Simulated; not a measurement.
# Mg2C2O6, HSE06: a self-consistent calculation at fixed positions

Program: an electronic-structure code (development build), plane waves with its own PAW datasets. The cell is strained, with displaced atoms. It was generated, and needn't be a real material.

## Input

Lengths are in Å, energies in eV and positions fractional. Keys for the starting density, mixing and convergence are left out.

```yaml
crystal:
  lattice:
    - [2.330515, 4.034013, 0.006718]
    - [-2.299156, 4.015907, -0.004015]
    - [0.001142, -2.681621, 5.002847]
  atoms:
    - { symbol: Mg, position: [0.005542, 0.010081, 0.004997] }
    - { symbol: Mg, position: [0.499083, 0.502095, 0.483091] }
    - { symbol: C, position: [0.24983, 0.257388, 0.758117] }
    - { symbol: C, position: [0.744759, 0.781153, 0.248773] }
    - { symbol: O, position: [0.549306, 0.960143, 0.751453] }
    - { symbol: O, position: [0.245552, 0.51645, 0.745974] }
    - { symbol: O, position: [0.979529, 0.242904, 0.769645] }
    - { symbol: O, position: [0.458438, 0.049134, 0.259581] }
    - { symbol: O, position: [0.74273, 0.459352, 0.231571] }
    - { symbol: O, position: [0.037294, 0.738578, 0.237537] }
kpoints:
  mp_grid: { grid: [3, 3, 2], shift: [0, 0, 0] }
magnetization:
  spin_polarized: false
scf:
  occupations: { method: fermi_dirac }
hamiltonian:
  pseudopotentials: { kind: paw }
  xc: hse06
basis:
  ecutwfc: 420
```

## Result

The hybrid ran on the mesh above. Its free energy and density were then corrected to a 5×5×4 mesh, by adding the change that a PBE run showed between the two meshes.

- Free energy: -7757.9973 eV per cell, -775.7997 eV per atom (its zero depends on the PAW datasets)
- Valence electrons: 64
- k-points at the start of the run: 10
- Spin: not polarised

Electrons near each atom are the smooth valence density's integral over a sphere (radii in Å: Mg 1.40, C 1.06, O 0.95). The spheres may overlap, only waves up to 11 Å⁻¹ are summed, and the values aren't ionic charges.

| Atom | Electrons |
|---|---|
| Mg 1 | 9.72 |
| Mg 2 | 9.47 |
| C 3 | 5.76 |
| C 4 | 5.33 |
| O 5 | 5.92 |
| O 6 | 6.12 |
| O 7 | 5.99 |
| O 8 | 6.03 |
| O 9 | 5.86 |
| O 10 | 6.01 |

Long-wave Fourier components of the smooth valence density, as its integral over the cell times exp(-iG·r), in electrons:

| h k l | d, Å | Re | Im |
|---|---|---|---|
| 0 0 1 | 5.004 | 1.56 | -1.06 |
| 1 0 0 | 3.893 | 0.07 | -0.54 |
| 1 1 -1 | 3.887 | 0.23 | 0.61 |
| 0 1 0 | 3.861 | 0.00 | -1.54 |
| 1 1 0 | 3.548 | 4.17 | 0.34 |
| 1 0 -1 | 3.542 | 6.44 | -0.65 |
| 0 1 -1 | 3.535 | 4.56 | -1.58 |
| 1 0 1 | 2.751 | 22.7 | 1.40 |
| 1 1 -2 | 2.744 | 21.4 | -1.94 |
| 0 1 1 | 2.732 | 20.9 | -0.30 |
| 0 0 2 | 2.502 | -13.6 | 0.93 |
| 1 1 1 | 2.407 | 0.53 | -3.00 |
| 0 1 -2 | 2.405 | -1.45 | 0.55 |
| 1 0 -2 | 2.402 | -0.48 | 1.98 |

This state isn't known to be the ground state.
